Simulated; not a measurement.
# P2, a composed functional: a self-consistent calculation at fixed positions

Program: an electronic-structure code (development build), plane waves with its own PAW datasets. The system is an isolated atom, molecule or cluster in a periodic box.

## Input

Lengths are in Å, energies in eV and positions fractional. Keys for the starting density, mixing and convergence are left out.

```yaml
crystal:
  lattice:
    - [10.363376, 0.0, 0.0]
    - [0.0, 10.621081, 0.0]
    - [0.0, 0.0, 10.555595]
  atoms:
    - { symbol: P, position: [0.399423, 0.413199, 0.906822] }
    - { symbol: P, position: [0.490215, 0.443741, 0.748235] }
kpoints:
  mp_grid: { grid: [1, 1, 1], shift: [0.0, 0.0, 0.0] }
magnetization:
  spin_polarized: false
scf:
  occupations: { method: fermi_dirac }
  lower_state_search: "off"
hamiltonian:
  pseudopotentials: { kind: paw }
  xc: { exchange: r2scan, correlation: pbe }
basis:
  ecutwfc: 500
```

## Result

- Free energy: -1516.3228 eV per cell, -758.1614 eV per atom (its zero depends on the PAW datasets)
- Energy extrapolated to zero smearing: -1516.3228 eV per cell
- Valence electrons: 10
- k-points at the start of the run: 1
- Spin: not polarised

Electrons near each atom are the smooth valence density's integral over a sphere (radii in Å: P 1.39). The spheres may overlap, only waves up to 11 Å⁻¹ are summed, and the values aren't ionic charges.

| Atom | Electrons |
|---|---|
| P 1 | 4.43 |
| P 2 | 4.43 |

Long-wave Fourier components of the smooth valence density, as its integral over the cell times exp(-iG·r), in electrons:

| h k l | d, Å | Re | Im |
|---|---|---|---|
| 0 1 0 | 10.621 | -8.23 | -3.97 |
| 0 0 1 | 10.556 | 3.78 | 7.14 |
| 1 0 0 | 10.363 | -8.25 | -2.98 |
| 0 1 1 | 7.487 | -0.29 | -7.75 |
| 0 1 -1 | 7.487 | -5.64 | 4.15 |
| 1 1 0 | 7.417 | 5.45 | 5.57 |
| 1 -1 0 | 7.417 | 8.20 | -0.84 |
| 1 0 1 | 7.395 | -1.15 | -8.11 |
| 1 0 -1 | 7.395 | -4.44 | 4.03 |
| 1 1 1 | 6.069 | -2.33 | 7.28 |
| 1 1 -1 | 6.069 | 4.78 | -1.41 |
| 1 -1 1 | 6.069 | 4.08 | 6.10 |
| 1 -1 -1 | 6.069 | 2.24 | -5.55 |
| 0 2 0 | 5.311 | 4.35 | 5.47 |

This state isn't known to be the ground state.
